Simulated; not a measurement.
# CuLi2O2, PBE0: a self-consistent calculation at fixed positions

Program: an electronic-structure code (development build), plane waves with its own PAW datasets. The cell is a known structure type with other elements put in, at an estimated volume. It was generated, and needn't be a real material.

## Input

Lengths are in Å, energies in eV and positions fractional. Keys for the starting density, mixing and convergence are left out.

```yaml
crystal:
  lattice:
    - [0.0, 2.96651642, 0.0]
    - [3.7293353, 0.0, 0.0]
    - [1.86466715, 1.48325871, -4.66366342]
  atoms:
    - { symbol: Cu, position: [0.0, 0.0, 0.0], spin: 1.0 }
    - { symbol: Li, position: [0.265, 0.265, 0.47], spin: 0.0 }
    - { symbol: Li, position: [0.735, 0.735, 0.53], spin: 0.0 }
    - { symbol: O, position: [0.643, 0.143, 0.714], spin: 0.0 }
    - { symbol: O, position: [0.357, 0.857, 0.286], spin: 0.0 }
kpoints:
  mp_grid: { grid: [6, 5, 4], shift: [0, 0, 0] }
magnetization:
  spin_polarized: true
scf:
  occupations: { method: fermi_dirac }
hamiltonian:
  pseudopotentials: { kind: paw }
  xc: pbe0
basis:
  ecutwfc: 420
```

## Result

- Free energy: -8170.6105 eV per cell, -1634.1221 eV per atom (its zero depends on the PAW datasets)
- Energy extrapolated to zero smearing: -8170.6105 eV per cell
- Valence electrons: 37
- k-points at the start of the run: 62
- Spin: collinear
- Total spin moment of the cell: about 1.0 μB

Electrons near each atom are the smooth valence density's integral over a sphere (radii in Å: Cu 1.40, Li 1.40, O 0.95). The spheres may overlap, only waves up to 11 Å⁻¹ are summed, and the values aren't ionic charges. The spin moments are the program's own, from other spheres that don't overlap.

| Atom | Electrons | Spin moment, μB |
|---|---|---|
| Cu 1 | 18.80 | 0.71 |
| Li 2 | 3.95 | 0.00 |
| Li 3 | 3.95 | 0.00 |
| O 4 | 5.74 | 0.15 |
| O 5 | 5.74 | 0.15 |

Long-wave Fourier components of the smooth valence density, as its integral over the cell times exp(-iG·r), in electrons:

| h k l | d, Å | Re | Im |
|---|---|---|---|
| 0 0 1 | 4.664 | 9.57 | 0.00 |
| 0 1 0 | 3.463 | 21.1 | 0.00 |
| 0 1 1 | 3.463 | 21.1 | 0.00 |
| 1 0 0 | 2.827 | 8.22 | 0.00 |
| 1 0 1 | 2.827 | 8.22 | 0.00 |
| 0 1 2 | 2.388 | 6.92 | 0.00 |
| 0 1 -1 | 2.388 | 6.92 | 0.00 |
| 0 0 2 | 2.332 | 9.19 | 0.00 |
| 1 1 1 | 2.322 | 8.64 | 0.00 |
| 1 -1 0 | 2.322 | 8.64 | 0.00 |
| 1 0 2 | 2.146 | 19.0 | 0.00 |
| 1 0 -1 | 2.146 | 19.0 | 0.00 |
| 1 1 0 | 2.078 | 10.2 | 0.00 |
| 1 1 2 | 2.078 | 10.2 | 0.00 |

This state isn't known to be the ground state.
